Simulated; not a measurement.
# Al, PBE: a self-consistent calculation at fixed positions

Program: an electronic-structure code (development build), plane waves with its own PAW datasets. The system is an isolated atom, molecule or cluster in a periodic box.

## Input

Lengths are in Å, energies in eV and positions fractional. Keys for the starting density, mixing and convergence are left out.

```yaml
crystal:
  lattice:
    - [5.382945, 0.0, 0.0]
    - [0.0, 8.416528, 0.0]
    - [0.0, 0.0, 6.389337]
  atoms:
    - { symbol: Al, position: [0.000555, 0.900694, 0.88299] }
kpoints:
  mp_grid: { grid: [1, 1, 1], shift: [0.0, 0.0, 0.0] }
magnetization:
  spin_polarized: false
scf:
  occupations: { method: fermi_dirac }
  lower_state_search: "off"
hamiltonian:
  pseudopotentials: { kind: paw }
  xc: pbe
basis:
  ecutwfc: 420
```

## Result

- Free energy: -534.1965 eV per cell, -534.1965 eV per atom (its zero depends on the PAW datasets)
- Energy extrapolated to zero smearing: -534.0977 eV per cell
- Valence electrons: 3
- k-points at the start of the run: 1
- Spin: not polarised

Electrons near each atom are the smooth valence density's integral over a sphere (radii in Å: Al 1.40). The spheres may overlap, only waves up to 11 Å⁻¹ are summed, and the values aren't ionic charges.

| Atom | Electrons |
|---|---|
| Al 1 | 1.50 |

Long-wave Fourier components of the smooth valence density, as its integral over the cell times exp(-iG·r), in electrons:

| h k l | d, Å | Re | Im |
|---|---|---|---|
| 0 1 0 | 8.416 | 1.79 | 1.29 |
| 0 0 1 | 6.389 | 1.49 | 1.35 |
| 1 0 0 | 5.383 | 1.74 | -0.01 |
| 0 1 1 | 5.089 | 0.32 | 1.48 |
| 0 1 -1 | 5.089 | 1.50 | -0.17 |
| 1 1 0 | 4.535 | 1.08 | 0.77 |
| 1 -1 0 | 4.535 | 1.07 | -0.78 |
| 0 2 0 | 4.208 | 0.27 | 0.82 |
| 1 0 1 | 4.117 | 0.90 | 0.80 |
| 1 0 -1 | 4.117 | 0.89 | -0.81 |
| 1 1 1 | 3.698 | 0.20 | 0.90 |
| 1 1 -1 | 3.698 | 0.91 | -0.10 |
| 1 -1 1 | 3.698 | 0.91 | 0.10 |
| 1 -1 -1 | 3.698 | 0.19 | -0.90 |

This state isn't known to be the ground state.
